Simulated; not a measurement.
# YbPd2Si2, a composed functional: a self-consistent calculation at fixed positions

Program: an electronic-structure code (development build), plane waves with its own PAW datasets. The cell is strained, with displaced atoms. It was generated, and needn't be a real material.

## Input

Lengths are in Å, energies in eV and positions fractional. Keys for the starting density, mixing and convergence are left out.

```yaml
crystal:
  lattice:
    - [0.076135, 4.021972, 0.012281]
    - [4.184004, 0.076135, -0.073946]
    - [2.2192, 2.034251, -4.972869]
  atoms:
    - { symbol: Yb, position: [0.983965, 0.036222, 0.97383] }
    - { symbol: Pd, position: [0.67879, 0.235918, 0.502257] }
    - { symbol: Pd, position: [0.21547, 0.714011, 0.490696] }
    - { symbol: Si, position: [0.394878, 0.345534, 0.25909] }
    - { symbol: Si, position: [0.626627, 0.629209, 0.717971] }
kpoints:
  mp_grid: { grid: [5, 5, 4], shift: [0.5, 0.0, 0.5] }
magnetization:
  spin_polarized: false
scf:
  occupations: { method: fermi_dirac }
  lower_state_search: "off"
hamiltonian:
  pseudopotentials: { kind: paw }
  xc: { exchange: { rpw86: 0.28, slater: 0.72 }, correlation: pbe }
basis:
  ecutwfc: 420
```

## Result

- Free energy: -28520.8207 eV per cell, -5704.1641 eV per atom (its zero depends on the PAW datasets)
- Energy extrapolated to zero smearing: -28520.7352 eV per cell
- Valence electrons: 68
- k-points at the start of the run: 50
- Spin: not polarised

Electrons near each atom are the smooth valence density's integral over a sphere (radii in Å: Yb 1.40, Pd 1.40, Si 1.40). The spheres may overlap, only waves up to 11 Å⁻¹ are summed, and the values aren't ionic charges.

| Atom | Electrons |
|---|---|
| Yb 1 | 22.04 |
| Pd 2 | 17.89 |
| Pd 3 | 17.78 |
| Si 4 | 4.15 |
| Si 5 | 3.94 |

Long-wave Fourier components of the smooth valence density, as its integral over the cell times exp(-iG·r), in electrons:

| h k l | d, Å | Re | Im |
|---|---|---|---|
| 0 0 1 | 4.940 | -10.8 | 2.63 |
| 0 1 1 | 3.900 | 19.0 | -1.09 |
| 0 1 0 | 3.801 | 13.9 | -4.68 |
| 1 0 0 | 3.733 | 12.7 | 1.02 |
| 1 0 1 | 3.714 | 17.8 | 5.55 |
| 1 1 1 | 2.953 | -1.74 | -10.6 |
| 1 -1 0 | 2.845 | -4.80 | 0.98 |
| 0 1 2 | 2.633 | 13.2 | 1.17 |
| 1 1 2 | 2.557 | 31.4 | 13.2 |
| 1 0 -1 | 2.556 | 18.4 | -0.16 |
| 0 1 -1 | 2.543 | 15.2 | -5.50 |
| 1 0 2 | 2.539 | 13.5 | 5.82 |
| 1 1 0 | 2.512 | 31.7 | 7.47 |
| 1 -1 -1 | 2.497 | 33.1 | 5.29 |

This state isn't known to be the ground state.
